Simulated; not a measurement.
# CuO, r2SCAN +U: a self-consistent calculation at fixed positions

Program: an electronic-structure code (development build), plane waves with its own PAW datasets. The cell is a known structure type with other elements put in, then strained and with its atoms displaced. It was generated, and needn't be a real material.

## Input

Lengths are in Å, energies in eV and positions fractional. Keys for the starting density, mixing and convergence are left out.

```yaml
crystal:
  lattice:
    - [0.019669, 2.130373, 2.10683]
    - [2.237258, -0.026461, 2.152959]
    - [2.223685, 2.162929, -0.012888]
  atoms:
    - { symbol: Cu, position: [0.991309, 0.006353, 0.025901] }
    - { symbol: O, position: [0.525647, 0.478023, 0.491289] }
kpoints:
  mp_grid: { grid: [7, 7, 7], shift: [0.0, 0.0, 0.0] }
magnetization:
  spin_polarized: true
scf:
  occupations: { method: fermi_dirac }
hamiltonian:
  pseudopotentials: { kind: paw }
  xc: r2scan
  hubbard:
    projectors: all-electron-ortho-atomic
    sites: [{ species: Cu, l: d, u_eff: 2.7 }]
    double_counting: amf
basis:
  ecutwfc: 500
```

## Result

- Free energy: -7198.5044 eV per cell, -3599.2522 eV per atom (its zero depends on the PAW datasets)
- Energy extrapolated to zero smearing: -7198.4974 eV per cell
- Valence electrons: 25
- k-points at the start of the run: 172
- Spin: collinear
- Total spin moment of the cell: about 1.0 μB

Electrons near each atom are the smooth valence density's integral over a sphere (radii in Å: Cu 1.40, O 0.95). The spheres may overlap, only waves up to 11 Å⁻¹ are summed, and the values aren't ionic charges. The spin moments are the program's own, from other spheres that don't overlap.

| Atom | Electrons | Spin moment, μB |
|---|---|---|
| Cu 1 | 18.40 | 0.79 |
| O 2 | 5.70 | 0.20 |

Eigenvalues of the Hubbard occupation matrices (spin up; spin down):

- Cu 1 3d: 0.99 0.99 1.00 1.00 1.00; 0.26 0.97 1.00 1.00 1.00

Long-wave Fourier components of the smooth valence density, as its integral over the cell times exp(-iG·r), in electrons:

| h k l | d, Å | Re | Im |
|---|---|---|---|
| 0 1 0 | 2.541 | 9.35 | -1.08 |
| 0 0 1 | 2.520 | 9.12 | -2.36 |
| 1 1 1 | 2.498 | 9.12 | -2.07 |
| 1 0 0 | 2.469 | 9.25 | 1.34 |
| 0 1 1 | 2.220 | 15.3 | -1.80 |
| 1 0 1 | 2.159 | 15.2 | -1.65 |
| 1 1 0 | 2.136 | 15.3 | 0.10 |
| 1 2 1 | 1.551 | 10.7 | -1.36 |
| 1 1 2 | 1.550 | 10.4 | -2.56 |
| 1 -1 0 | 1.546 | 10.6 | 0.28 |
| 0 1 -1 | 1.540 | 10.8 | 1.26 |
| 1 0 -1 | 1.528 | 10.4 | 1.52 |
| 2 1 1 | 1.498 | 10.4 | -1.04 |
| 0 2 1 | 1.339 | 5.93 | -2.20 |

This state isn't known to be the ground state.
